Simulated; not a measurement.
# Cs2I6Na2, r2SCAN: a self-consistent calculation at fixed positions

Program: an electronic-structure code (development build), plane waves with its own PAW datasets. The cell is a known structure type with other elements put in, at an estimated volume. It was generated, and needn't be a real material.

## Input

Lengths are in Å, energies in eV and positions fractional. Keys for the starting density, mixing and convergence are left out.

```yaml
crystal:
  lattice:
    - [8.199471, 0.0, 0.0]
    - [-4.099736, 7.100952, 0.0]
    - [0.0, 0.0, 6.966047]
  atoms:
    - { symbol: Cs, position: [0.3333, 0.6667, 0.75] }
    - { symbol: Cs, position: [0.6666, 0.3333, 0.25] }
    - { symbol: I, position: [0.1653, 0.8347, 0.25] }
    - { symbol: I, position: [0.3306, 0.1653, 0.75] }
    - { symbol: I, position: [0.1653, 0.3306, 0.25] }
    - { symbol: I, position: [0.8347, 0.1653, 0.75] }
    - { symbol: I, position: [0.6694, 0.8347, 0.25] }
    - { symbol: I, position: [0.8347, 0.6694, 0.75] }
    - { symbol: Na, position: [0.0, 0.0, 0.0] }
    - { symbol: Na, position: [0.0, 0.0, 0.5] }
kpoints:
  mp_grid: { grid: [3, 3, 3], shift: [0.0, 0.0, 0.0] }
magnetization:
  spin_polarized: false
scf:
  occupations: { method: fermi_dirac }
  lower_state_search: "off"
hamiltonian:
  pseudopotentials: { kind: paw }
  xc: r2scan
basis:
  ecutwfc: 500
```

## Result

- Free energy: -59528.4847 eV per cell, -5952.8485 eV per atom (its zero depends on the PAW datasets)
- Energy extrapolated to zero smearing: -59528.3015 eV per cell
- Valence electrons: 138
- k-points at the start of the run: 8
- Spin: not polarised

Electrons near each atom are the smooth valence density's integral over a sphere (radii in Å: Cs 1.40, I 1.40, Na 1.40). The spheres may overlap, only waves up to 11 Å⁻¹ are summed, and the values aren't ionic charges.

| Atom | Electrons |
|---|---|
| Cs 1 | 6.66 |
| Cs 2 | 6.66 |
| I 3 | 15.08 |
| I 4 | 15.08 |
| I 5 | 15.08 |
| I 6 | 15.08 |
| I 7 | 15.08 |
| I 8 | 15.08 |
| Na 9 | 8.43 |
| Na 10 | 8.43 |

Long-wave Fourier components of the smooth valence density, as its integral over the cell times exp(-iG·r), in electrons:

| h k l | d, Å | Re | Im |
|---|---|---|---|
| 0 1 0 | 7.101 | 25.8 | 0.00 |
| 1 0 0 | 7.101 | 25.8 | 0.00 |
| 1 -1 0 | 7.101 | 25.8 | 0.00 |
| 0 1 1 | 4.973 | 13.6 | 0.00 |
| 0 1 -1 | 4.973 | -13.6 | 0.00 |
| 1 0 1 | 4.973 | -13.6 | 0.00 |
| 1 0 -1 | 4.973 | 13.6 | 0.00 |
| 1 -1 1 | 4.973 | 13.6 | 0.00 |
| 1 -1 -1 | 4.973 | -13.6 | 0.00 |
| 1 -2 0 | 4.100 | -0.96 | 0.00 |
| 1 1 0 | 4.100 | -0.96 | 0.00 |
| 2 -1 0 | 4.100 | -0.96 | 0.01 |
| 0 2 0 | 3.550 | -24.4 | 0.00 |
| 2 0 0 | 3.550 | -24.4 | 0.00 |

This state isn't known to be the ground state.
